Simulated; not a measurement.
# BrLuO4Bi2, r2SCAN: a self-consistent calculation at fixed positions

Program: an electronic-structure code (development build), plane waves with its own PAW datasets. The cell is a known structure type with other elements put in, at an estimated volume. It was generated, and needn't be a real material.

## Input

Lengths are in Å, energies in eV and positions fractional. Keys for the starting density, mixing and convergence are left out.

```yaml
crystal:
  lattice:
    - [3.918551, 0.0, 0.0]
    - [0.0, 3.918551, 0.0]
    - [0.0, 0.0, 9.076868]
  atoms:
    - { symbol: Br, position: [0.0, 0.0, 0.5] }
    - { symbol: Lu, position: [0.0, 0.0, 0.0] }
    - { symbol: O, position: [0.5, 0.0, 0.848] }
    - { symbol: O, position: [0.0, 0.5, 0.848] }
    - { symbol: O, position: [0.5, 0.0, 0.152] }
    - { symbol: O, position: [0.0, 0.5, 0.152] }
    - { symbol: Bi, position: [0.5, 0.5, 0.7193] }
    - { symbol: Bi, position: [0.5, 0.5, 0.2807] }
kpoints:
  mp_grid: { grid: [5, 5, 2], shift: [0.0, 0.0, 0.5] }
magnetization:
  spin_polarized: false
scf:
  occupations: { method: fermi_dirac, width: 0.0896 }
  lower_state_search: "off"
hamiltonian:
  pseudopotentials: { kind: paw }
  xc: r2scan
basis:
  ecutwfc: 500
```

## Result

- Free energy: -44639.5287 eV per cell, -5579.9411 eV per atom (its zero depends on the PAW datasets)
- Energy extrapolated to zero smearing: -44639.5287 eV per cell
- Valence electrons: 86
- k-points at the start of the run: 6
- Spin: not polarised

Electrons near each atom are the smooth valence density's integral over a sphere (radii in Å: Br 1.40, Lu 1.40, O 0.95, Bi 1.40). The spheres may overlap, only waves up to 11 Å⁻¹ are summed, and the values aren't ionic charges.

| Atom | Electrons |
|---|---|
| Br 1 | 6.12 |
| Lu 2 | 22.78 |
| O 3 | 5.69 |
| O 4 | 5.69 |
| O 5 | 5.69 |
| O 6 | 5.69 |
| Bi 7 | 12.64 |
| Bi 8 | 12.64 |

Long-wave Fourier components of the smooth valence density, as its integral over the cell times exp(-iG·r), in electrons:

| h k l | d, Å | Re | Im |
|---|---|---|---|
| 0 0 1 | 9.077 | 25.6 | 0.00 |
| 0 0 2 | 4.538 | -1.78 | 0.00 |
| 0 1 0 | 3.919 | 4.18 | 0.00 |
| 1 0 0 | 3.919 | 4.18 | 0.00 |
| 0 1 1 | 3.598 | 18.7 | 0.00 |
| 0 1 -1 | 3.598 | 18.7 | 0.00 |
| 1 0 1 | 3.598 | 18.7 | 0.00 |
| 1 0 -1 | 3.598 | 18.7 | 0.00 |
| 0 0 3 | 3.026 | 5.45 | 0.00 |
| 0 1 2 | 2.966 | 34.2 | 0.00 |
| 0 1 -2 | 2.966 | 34.2 | 0.00 |
| 1 0 2 | 2.966 | 34.2 | 0.00 |
| 1 0 -2 | 2.966 | 34.2 | 0.00 |
| 1 1 0 | 2.771 | 16.0 | 0.00 |

This state isn't known to be the ground state.
